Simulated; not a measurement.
# Co4C2Mn6Li2, a composed functional: a self-consistent calculation at fixed positions

Program: an electronic-structure code (development build), plane waves with its own PAW datasets. The cell is a stack of two films. It was generated, and needn't be a real material.

## Input

Lengths are in Å, energies in eV and positions fractional. Keys for the starting density, mixing and convergence are left out.

```yaml
crystal:
  lattice:
    - [3.941446, -0.110336, -0.005366]
    - [-0.111381, 4.160049, 0.004799]
    - [-0.013697, 0.012136, 9.827698]
  atoms:
    - { symbol: Co, position: [0.240661, 0.888972, 0.094086] }
    - { symbol: Co, position: [0.757127, 0.111165, 0.260562] }
    - { symbol: Co, position: [0.717509, 0.63249, 0.080013] }
    - { symbol: Co, position: [0.17264, 0.399543, 0.254127] }
    - { symbol: C, position: [0.002091, 0.273888, 0.078659] }
    - { symbol: C, position: [0.483335, 0.788424, 0.254733] }
    - { symbol: Mn, position: [0.887108, 0.743581, 0.606498] }
    - { symbol: Mn, position: [0.900238, 0.72997, 0.886131] }
    - { symbol: Mn, position: [0.399434, 0.665401, 0.444857] }
    - { symbol: Mn, position: [0.366013, 0.664862, 0.747291] }
    - { symbol: Mn, position: [0.890126, 0.171455, 0.458392] }
    - { symbol: Mn, position: [0.885157, 0.186483, 0.751571] }
    - { symbol: Li, position: [0.408625, 0.205048, 0.600998] }
    - { symbol: Li, position: [0.392612, 0.198466, 0.893661] }
kpoints:
  mp_grid: { grid: [5, 4, 2], shift: [0.5, 0.5, 0.5] }
magnetization:
  spin_polarized: false
scf:
  occupations: { method: gaussian, width: 0.0288 }
  lower_state_search: "off"
hamiltonian:
  pseudopotentials: { kind: paw }
  xc: { exchange: slater, correlation: none }
basis:
  ecutwfc: 420
```

## Result

- Free energy: -43543.8912 eV per cell, -3110.2779 eV per atom (its zero depends on the PAW datasets)
- Energy extrapolated to zero smearing: -43543.8869 eV per cell
- Valence electrons: 172
- k-points at the start of the run: 20
- Spin: not polarised

Electrons near each atom are the smooth valence density's integral over a sphere (radii in Å: Co 1.39, C 1.06, Mn 1.40, Li 1.40). The spheres may overlap, only waves up to 11 Å⁻¹ are summed, and the values aren't ionic charges.

| Atom | Electrons |
|---|---|
| Co 1 | 17.43 |
| Co 2 | 18.12 |
| Co 3 | 17.46 |
| Co 4 | 17.65 |
| C 5 | 3.71 |
| C 6 | 4.13 |
| Mn 7 | 14.91 |
| Mn 8 | 15.03 |
| Mn 9 | 14.69 |
| Mn 10 | 14.71 |
| Mn 11 | 14.91 |
| Mn 12 | 14.68 |
| Li 13 | 3.56 |
| Li 14 | 3.30 |

Long-wave Fourier components of the smooth valence density, as its integral over the cell times exp(-iG·r), in electrons:

| h k l | d, Å | Re | Im |
|---|---|---|---|
| 0 0 1 | 9.828 | 1.69 | -13.5 |
| 0 0 2 | 4.914 | -16.2 | -11.5 |
| 0 1 0 | 4.155 | -1.48 | 21.1 |
| 1 0 0 | 3.937 | 20.9 | 12.7 |
| 0 1 1 | 3.830 | -17.2 | 12.0 |
| 0 1 -1 | 3.824 | 16.3 | 17.2 |
| 1 0 -1 | 3.658 | 8.14 | -8.18 |
| 1 0 1 | 3.651 | -5.73 | 4.98 |
| 0 0 3 | 3.276 | -12.2 | -16.2 |
| 0 1 2 | 3.176 | 14.8 | 20.7 |
| 0 1 -2 | 3.169 | -13.8 | 25.2 |
| 1 0 -2 | 3.076 | -0.80 | 4.96 |
| 1 0 2 | 3.068 | -3.66 | 4.07 |
| 1 -1 0 | 2.939 | -0.39 | 29.2 |

This state isn't known to be the ground state.
